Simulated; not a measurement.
# Pb4Ni2P4, PBE: a self-consistent calculation at fixed positions

Program: an electronic-structure code (development build), plane waves with its own PAW datasets. The cell is a known structure type with other elements put in, at an estimated volume. It was generated, and needn't be a real material.

## Input

Lengths are in Å, energies in eV and positions fractional. Keys for the starting density, mixing and convergence are left out.

```yaml
crystal:
  lattice:
    - [6.253156, 0.0, 0.0]
    - [3.126578, -6.63632, 0.0]
    - [0.0, 0.0, -5.488774]
  atoms:
    - { symbol: Pb, position: [0.78674, 0.42652, 0.75] }
    - { symbol: Pb, position: [0.21326, 0.57348, 0.25] }
    - { symbol: Pb, position: [0.41364, 0.17272, 0.75] }
    - { symbol: Pb, position: [0.58636, 0.82728, 0.25] }
    - { symbol: Ni, position: [0.0, 0.0, 0.0] }
    - { symbol: Ni, position: [0.0, 0.0, 0.5] }
    - { symbol: P, position: [0.27219, 0.79576, 0.75] }
    - { symbol: P, position: [0.72781, 0.20424, 0.25] }
    - { symbol: P, position: [0.06795, 0.20424, 0.25] }
    - { symbol: P, position: [0.93205, 0.79576, 0.75] }
kpoints:
  mp_grid: { grid: [3, 3, 4], shift: [0.0, 0.5, 0.0] }
magnetization:
  spin_polarized: false
scf:
  occupations: { method: fermi_dirac, width: 0.0575 }
  lower_state_search: "off"
hamiltonian:
  pseudopotentials: { kind: paw }
  xc: pbe
basis:
  ecutwfc: 420
```

## Result

- Free energy: -62327.2258 eV per cell, -6232.7226 eV per atom (its zero depends on the PAW datasets)
- Energy extrapolated to zero smearing: -62327.2035 eV per cell
- Valence electrons: 112
- k-points at the start of the run: 12
- Spin: not polarised

Electrons near each atom are the smooth valence density's integral over a sphere (radii in Å: Pb 1.40, Ni 1.38, P 1.39). The spheres may overlap, only waves up to 11 Å⁻¹ are summed, and the values aren't ionic charges.

| Atom | Electrons |
|---|---|
| Pb 1 | 11.87 |
| Pb 2 | 11.87 |
| Pb 3 | 11.86 |
| Pb 4 | 11.86 |
| Ni 5 | 18.21 |
| Ni 6 | 18.21 |
| P 7 | 4.83 |
| P 8 | 4.83 |
| P 9 | 4.83 |
| P 10 | 4.83 |

Long-wave Fourier components of the smooth valence density, as its integral over the cell times exp(-iG·r), in electrons:

| h k l | d, Å | Re | Im |
|---|---|---|---|
| 0 1 0 | 6.636 | 28.1 | 0.00 |
| 1 0 0 | 5.657 | 24.5 | 0.00 |
| 1 1 0 | 5.657 | 24.5 | 0.00 |
| 0 1 1 | 4.230 | 14.6 | 0.00 |
| 0 1 -1 | 4.230 | -14.6 | 0.00 |
| 1 0 1 | 3.939 | -5.38 | 0.00 |
| 1 0 -1 | 3.939 | 5.38 | 0.00 |
| 1 1 1 | 3.939 | 5.38 | 0.00 |
| 1 1 -1 | 3.939 | -5.38 | 0.00 |
| 1 2 0 | 3.612 | 17.6 | 0.00 |
| 1 -1 0 | 3.612 | 17.6 | 0.00 |
| 0 2 0 | 3.318 | 22.0 | 0.00 |
| 2 1 0 | 3.127 | 54.5 | 0.00 |
| 1 2 1 | 3.017 | -29.6 | 0.00 |

This state isn't known to be the ground state.
